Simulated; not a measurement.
# Pb4F8, RPBE: a self-consistent calculation at fixed positions

Program: an electronic-structure code (development build), plane waves with its own PAW datasets. The cell is strained, with displaced atoms. It was generated, and needn't be a real material.

## Input

Lengths are in Å, energies in eV and positions fractional. Keys for the starting density, mixing and convergence are left out.

```yaml
crystal:
  lattice:
    - [6.361106, 0.015832, -0.00532]
    - [0.009585, 3.827887, 0.020469]
    - [-0.00632, 0.040166, 7.552583]
  atoms:
    - { symbol: Pb, position: [0.25114, 0.240766, 0.1025] }
    - { symbol: Pb, position: [0.245923, 0.762213, 0.59876] }
    - { symbol: Pb, position: [0.748004, 0.237851, 0.40023] }
    - { symbol: Pb, position: [0.740624, 0.754799, 0.897285] }
    - { symbol: F, position: [0.864333, 0.253592, 0.064125] }
    - { symbol: F, position: [0.637388, 0.750533, 0.565966] }
    - { symbol: F, position: [0.365344, 0.238523, 0.437546] }
    - { symbol: F, position: [0.140639, 0.74889, 0.938207] }
    - { symbol: F, position: [0.465466, 0.260444, 0.844794] }
    - { symbol: F, position: [0.027584, 0.741934, 0.344651] }
    - { symbol: F, position: [0.97148, 0.243773, 0.661708] }
    - { symbol: F, position: [0.529048, 0.764996, 0.161005] }
kpoints:
  mp_grid: { grid: [3, 5, 3], shift: [0.5, 0.5, 0.5] }
magnetization:
  spin_polarized: false
scf:
  occupations: { method: gaussian, width: 0.0115 }
  lower_state_search: "off"
hamiltonian:
  pseudopotentials: { kind: paw }
  xc: rpbe
basis:
  ecutwfc: 420
```

## Result

- Free energy: -54175.3928 eV per cell, -4514.6161 eV per atom (its zero depends on the PAW datasets)
- Energy extrapolated to zero smearing: -54175.3928 eV per cell
- Valence electrons: 112
- k-points at the start of the run: 23
- Spin: not polarised

Electrons near each atom are the smooth valence density's integral over a sphere (radii in Å: Pb 1.40, F 0.96). The spheres may overlap, only waves up to 11 Å⁻¹ are summed, and the values aren't ionic charges.

| Atom | Electrons |
|---|---|
| Pb 1 | 11.81 |
| Pb 2 | 11.81 |
| Pb 3 | 11.80 |
| Pb 4 | 11.79 |
| F 5 | 6.72 |
| F 6 | 6.72 |
| F 7 | 6.73 |
| F 8 | 6.72 |
| F 9 | 6.69 |
| F 10 | 6.69 |
| F 11 | 6.68 |
| F 12 | 6.69 |

Long-wave Fourier components of the smooth valence density, as its integral over the cell times exp(-iG·r), in electrons:

| h k l | d, Å | Re | Im |
|---|---|---|---|
| 0 0 1 | 7.552 | -0.22 | 0.00 |
| 1 0 0 | 6.361 | -0.67 | -0.28 |
| 1 0 -1 | 4.869 | 1.10 | -0.34 |
| 1 0 1 | 4.861 | 0.85 | -0.27 |
| 0 1 0 | 3.828 | 2.55 | 0.01 |
| 0 0 2 | 3.776 | 17.6 | 0.09 |
| 0 1 1 | 3.429 | -10.3 | -0.95 |
| 0 1 -1 | 3.400 | 8.45 | 0.27 |
| 1 1 0 | 3.287 | -0.81 | -0.52 |
| 1 -1 0 | 3.272 | -0.48 | -0.09 |
| 1 0 -2 | 3.249 | 14.2 | 0.28 |
| 1 0 2 | 3.245 | -14.5 | -1.19 |
| 2 0 0 | 3.180 | -13.8 | -0.89 |
| 1 1 1 | 3.023 | -10.3 | 0.35 |

This state isn't known to be the ground state.
